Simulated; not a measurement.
# LaN, a composed functional: a self-consistent calculation at fixed positions

Program: an electronic-structure code (development build), plane waves with its own PAW datasets. The cell is a known structure type with other elements put in, at an estimated volume. It was generated, and needn't be a real material.

## Input

Lengths are in Å, energies in eV and positions fractional. Keys for the starting density, mixing and convergence are left out.

```yaml
crystal:
  lattice:
    - [0.0, 2.586489, 2.586489]
    - [2.586489, 0.0, 2.586489]
    - [2.586489, 2.586489, 0.0]
  atoms:
    - { symbol: La, position: [0.0, 0.0, 0.0] }
    - { symbol: "N", position: [0.5, 0.5, 0.5] }
kpoints:
  mp_grid: { grid: [4, 4, 4], shift: [0, 0, 0] }
magnetization:
  spin_polarized: false
scf:
  occupations: { method: fermi_dirac }
hamiltonian:
  pseudopotentials: { kind: paw }
  xc:
    exchange: hjs_pbesol
    correlation: pbesol
    exx: { coeff: 0.304, omega: 0.202 }
basis:
  ecutwfc: 420
```

## Result

The hybrid ran on the mesh above. Its free energy and density were then corrected to a 6×6×6 mesh, by adding the change that a PBEsol run showed between the two meshes.

- Free energy: -6578.6300 eV per cell, -3289.3150 eV per atom (its zero depends on the PAW datasets)
- Valence electrons: 16
- k-points at the start of the run: 8
- Spin: not polarised

Electrons near each atom are the smooth valence density's integral over a sphere (radii in Å: La 1.40, N 1.02). The spheres may overlap, only waves up to 11 Å⁻¹ are summed, and the values aren't ionic charges.

| Atom | Electrons |
|---|---|
| La 1 | 8.27 |
| N 2 | 4.83 |

Long-wave Fourier components of the smooth valence density, as its integral over the cell times exp(-iG·r), in electrons:

| h k l | d, Å | Re | Im |
|---|---|---|---|
| 0 0 1 | 2.987 | 0.45 | 0.00 |
| 0 1 0 | 2.987 | 0.45 | 0.00 |
| 1 0 0 | 2.987 | 0.45 | 0.00 |
| 1 1 1 | 2.987 | 0.45 | 0.00 |
| 0 1 1 | 2.587 | 6.14 | 0.00 |
| 1 0 1 | 2.587 | 6.14 | 0.00 |
| 1 1 0 | 2.587 | 6.14 | 0.00 |
| 0 1 -1 | 1.829 | 2.56 | 0.00 |
| 1 0 -1 | 1.829 | 2.56 | 0.00 |
| 1 1 2 | 1.829 | 2.56 | 0.00 |
| 1 2 1 | 1.829 | 2.56 | 0.00 |
| 1 -1 0 | 1.829 | 2.56 | 0.00 |
| 2 1 1 | 1.829 | 2.56 | 0.00 |
| 0 1 2 | 1.560 | -0.80 | 0.00 |

This state isn't known to be the ground state.
